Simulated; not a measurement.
# NiF6Pt, PBE: a self-consistent calculation at fixed positions

Program: an electronic-structure code (development build), plane waves with its own PAW datasets. The cell is strained, with displaced atoms. It was generated, and needn't be a real material.

## Input

Lengths are in Å, energies in eV and positions fractional. Keys for the starting density, mixing and convergence are left out.

```yaml
crystal:
  lattice:
    - [4.884181, -0.00521, -0.005685]
    - [-2.446603, 4.23047, 0.004171]
    - [-2.448853, 1.413312, 4.527436]
  atoms:
    - { symbol: Ni, position: [0.506853, 0.461321, 0.491067] }
    - { symbol: F, position: [0.279791, 0.121423, 0.750691] }
    - { symbol: F, position: [0.886559, 0.398403, 0.714154] }
    - { symbol: F, position: [0.653184, 0.786403, 0.741692] }
    - { symbol: F, position: [0.770059, 0.844532, 0.323835] }
    - { symbol: F, position: [0.098022, 0.589663, 0.227648] }
    - { symbol: F, position: [0.347558, 0.224824, 0.238444] }
    - { symbol: Pt, position: [0.962528, 0.029982, 0.937591] }
kpoints:
  mp_grid: { grid: [5, 5, 4], shift: [0.5, 0.5, 0.0] }
magnetization:
  spin_polarized: false
scf:
  occupations: { method: fermi_dirac }
  lower_state_search: "off"
hamiltonian:
  pseudopotentials: { kind: paw }
  xc: pbe
basis:
  ecutwfc: 420
```

## Result

- Free energy: -23203.2085 eV per cell, -2900.4011 eV per atom (its zero depends on the PAW datasets)
- Energy extrapolated to zero smearing: -23203.1120 eV per cell
- Valence electrons: 78
- k-points at the start of the run: 51
- Spin: not polarised

Electrons near each atom are the smooth valence density's integral over a sphere (radii in Å: Ni 1.38, F 0.96, Pt 1.40). The spheres may overlap, only waves up to 11 Å⁻¹ are summed, and the values aren't ionic charges.

| Atom | Electrons |
|---|---|
| Ni 1 | 18.90 |
| F 2 | 6.74 |
| F 3 | 6.91 |
| F 4 | 7.02 |
| F 5 | 6.71 |
| F 6 | 6.65 |
| F 7 | 6.78 |
| Pt 8 | 18.37 |

Long-wave Fourier components of the smooth valence density, as its integral over the cell times exp(-iG·r), in electrons:

| h k l | d, Å | Re | Im |
|---|---|---|---|
| 0 0 1 | 4.524 | -5.80 | 4.77 |
| 1 -1 -1 | 4.044 | -2.44 | 5.45 |
| 0 1 0 | 4.036 | -1.55 | -5.62 |
| 1 0 0 | 4.032 | -0.01 | 4.15 |
| 1 0 -1 | 3.590 | 31.2 | -5.70 |
| 0 1 1 | 3.589 | 28.0 | 7.04 |
| 1 -1 0 | 3.588 | 29.7 | -1.21 |
| 1 -1 -2 | 2.651 | 19.4 | -11.9 |
| 0 1 -1 | 2.646 | 16.3 | -6.08 |
| 1 0 1 | 2.643 | 14.7 | -0.05 |
| 1 -2 -1 | 2.443 | 7.47 | -3.58 |
| 2 -1 -1 | 2.442 | 9.73 | -0.59 |
| 1 1 0 | 2.439 | 1.44 | 3.25 |
| 1 0 -2 | 2.286 | -2.50 | 0.63 |

This state isn't known to be the ground state.
